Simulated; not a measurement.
# Cu2La2Se2O2, r2SCAN: a self-consistent calculation at fixed positions

Program: an electronic-structure code (development build), plane waves with its own PAW datasets. The cell is strained, with displaced atoms. It was generated, and needn't be a real material.

## Input

Lengths are in Å, energies in eV and positions fractional. Keys for the starting density, mixing and convergence are left out.

```yaml
crystal:
  lattice:
    - [3.957505, -0.04769, 0.047445]
    - [-0.04769, 3.997612, 0.07887]
    - [0.102628, 0.170601, 8.876583]
  atoms:
    - { symbol: Cu, position: [0.204115, 0.768894, 0.487886] }
    - { symbol: Cu, position: [0.75756, 0.234353, 0.51371] }
    - { symbol: La, position: [0.271889, 0.255407, 0.137614] }
    - { symbol: La, position: [0.746829, 0.756511, 0.859255] }
    - { symbol: Se, position: [0.28029, 0.23711, 0.670872] }
    - { symbol: Se, position: [0.74929, 0.766602, 0.33883] }
    - { symbol: O, position: [0.262532, 0.744383, 0.002396] }
    - { symbol: O, position: [0.758364, 0.258505, 0.993251] }
kpoints:
  mp_grid: { grid: [5, 5, 2], shift: [0.5, 0.5, 0.5] }
magnetization:
  spin_polarized: true
scf:
  occupations: { method: fermi_dirac }
hamiltonian:
  pseudopotentials: { kind: paw }
  xc: r2scan
basis:
  ecutwfc: 500
```

## Result

- Free energy: -37897.4452 eV per cell, -4737.1807 eV per atom (its zero depends on the PAW datasets)
- Energy extrapolated to zero smearing: -37897.4452 eV per cell
- Valence electrons: 104
- k-points at the start of the run: 25
- Spin: collinear, with every site's spin moment under 0.01 μB

Electrons near each atom are the smooth valence density's integral over a sphere (radii in Å: Cu 1.40, La 1.40, Se 1.40, O 0.95). The spheres may overlap, only waves up to 11 Å⁻¹ are summed, and the values aren't ionic charges.

| Atom | Electrons |
|---|---|
| Cu 1 | 18.70 |
| Cu 2 | 18.69 |
| La 3 | 8.31 |
| La 4 | 8.33 |
| Se 5 | 15.28 |
| Se 6 | 15.32 |
| O 7 | 5.78 |
| O 8 | 5.78 |

Long-wave Fourier components of the smooth valence density, as its integral over the cell times exp(-iG·r), in electrons:

| h k l | d, Å | Re | Im |
|---|---|---|---|
| 0 0 1 | 8.870 | -27.9 | 0.94 |
| 0 0 2 | 4.435 | 28.3 | 0.73 |
| 0 1 0 | 3.994 | 5.48 | -0.06 |
| 1 0 0 | 3.956 | 1.86 | 0.95 |
| 0 1 1 | 3.697 | 10.7 | -0.59 |
| 1 0 1 | 3.646 | 5.21 | -3.19 |
| 0 1 -1 | 3.590 | -20.6 | -0.74 |
| 1 0 -1 | 3.581 | -14.7 | 0.37 |
| 0 1 2 | 3.028 | -29.6 | 1.62 |
| 1 0 2 | 2.988 | -16.6 | 4.11 |
| 0 0 3 | 2.957 | -4.38 | -1.40 |
| 1 0 -2 | 2.917 | 27.7 | -1.23 |
| 0 1 -2 | 2.912 | 31.8 | 0.46 |
| 1 -1 0 | 2.846 | -8.05 | -4.94 |

This state isn't known to be the ground state.
